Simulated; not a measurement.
# BaB2O5Hg, LDA: a self-consistent calculation at fixed positions

Program: an electronic-structure code (development build), plane waves with its own PAW datasets. The cell is a slab in vacuum. It was generated, and needn't be a real material.

## Input

Lengths are in Å, energies in eV and positions fractional. Keys for the starting density, mixing and convergence are left out.

```yaml
crystal:
  lattice:
    - [5.865631, 0.0, 0.0]
    - [-2.085946, -5.485665, 0.0]
    - [0.0, 0.0, 20.13841489]
  atoms:
    - { symbol: Ba, position: [0.051493, 0.055949, 0.5779211] }
    - { symbol: B, position: [0.902688, 0.513414, 0.49707179] }
    - { symbol: B, position: [0.520733, 0.141804, 0.45939012] }
    - { symbol: O, position: [0.779661, 0.262055, 0.47622025] }
    - { symbol: O, position: [0.129817, 0.579362, 0.53079935] }
    - { symbol: O, position: [0.464053, 0.913696, 0.4220789] }
    - { symbol: O, position: [0.779194, 0.690709, 0.48630475] }
    - { symbol: O, position: [0.351316, 0.262961, 0.46883912] }
    - { symbol: Hg, position: [0.442435, 0.615614, 0.47898259] }
kpoints:
  mp_grid: { grid: [4, 4, 1], shift: [0.5, 0.5, 0.0] }
magnetization:
  spin_polarized: false
scf:
  occupations: { method: fermi_dirac }
  lower_state_search: "off"
hamiltonian:
  pseudopotentials: { kind: paw }
  xc: lda
efield:
  axis: 3
  dipole_correction: true
basis:
  ecutwfc: 420
```

## Result

- Free energy: -22377.8343 eV per cell, -2486.4260 eV per atom (its zero depends on the PAW datasets)
- Energy extrapolated to zero smearing: -22377.7718 eV per cell
- Valence electrons: 66
- k-points at the start of the run: 8
- Spin: not polarised

Electrons near each atom are the smooth valence density's integral over a sphere (radii in Å: Ba 1.40, B 1.15, O 0.95, Hg 1.40). The spheres may overlap, only waves up to 11 Å⁻¹ are summed, and the values aren't ionic charges.

| Atom | Electrons |
|---|---|
| Ba 1 | 7.25 |
| B 2 | 4.45 |
| B 3 | 4.42 |
| O 4 | 5.86 |
| O 5 | 5.78 |
| O 6 | 5.69 |
| O 7 | 5.81 |
| O 8 | 5.80 |
| Hg 9 | 19.29 |

Long-wave Fourier components of the smooth valence density, as its integral over the cell times exp(-iG·r), in electrons:

| h k l | d, Å | Re | Im |
|---|---|---|---|
| 0 0 1 | 20.138 | -62.7 | -3.28 |
| 0 0 2 | 10.069 | 54.0 | 7.01 |
| 0 0 3 | 6.713 | -42.4 | -10.9 |
| 0 1 0 | 5.486 | -10.1 | 7.23 |
| 1 0 0 | 5.483 | -12.7 | -5.56 |
| 0 1 1 | 5.293 | 12.7 | -5.95 |
| 0 1 -1 | 5.293 | 9.69 | -8.35 |
| 1 0 1 | 5.290 | 13.4 | 14.1 |
| 1 0 -1 | 5.290 | 11.6 | -4.16 |
| 0 0 4 | 5.035 | 30.6 | 14.2 |
| 1 -1 0 | 4.830 | 4.23 | 10.3 |
| 0 1 2 | 4.817 | -16.3 | 4.84 |
| 0 1 -2 | 4.817 | -11.5 | 8.95 |
| 1 0 2 | 4.815 | -13.5 | -19.6 |

This state isn't known to be the ground state.
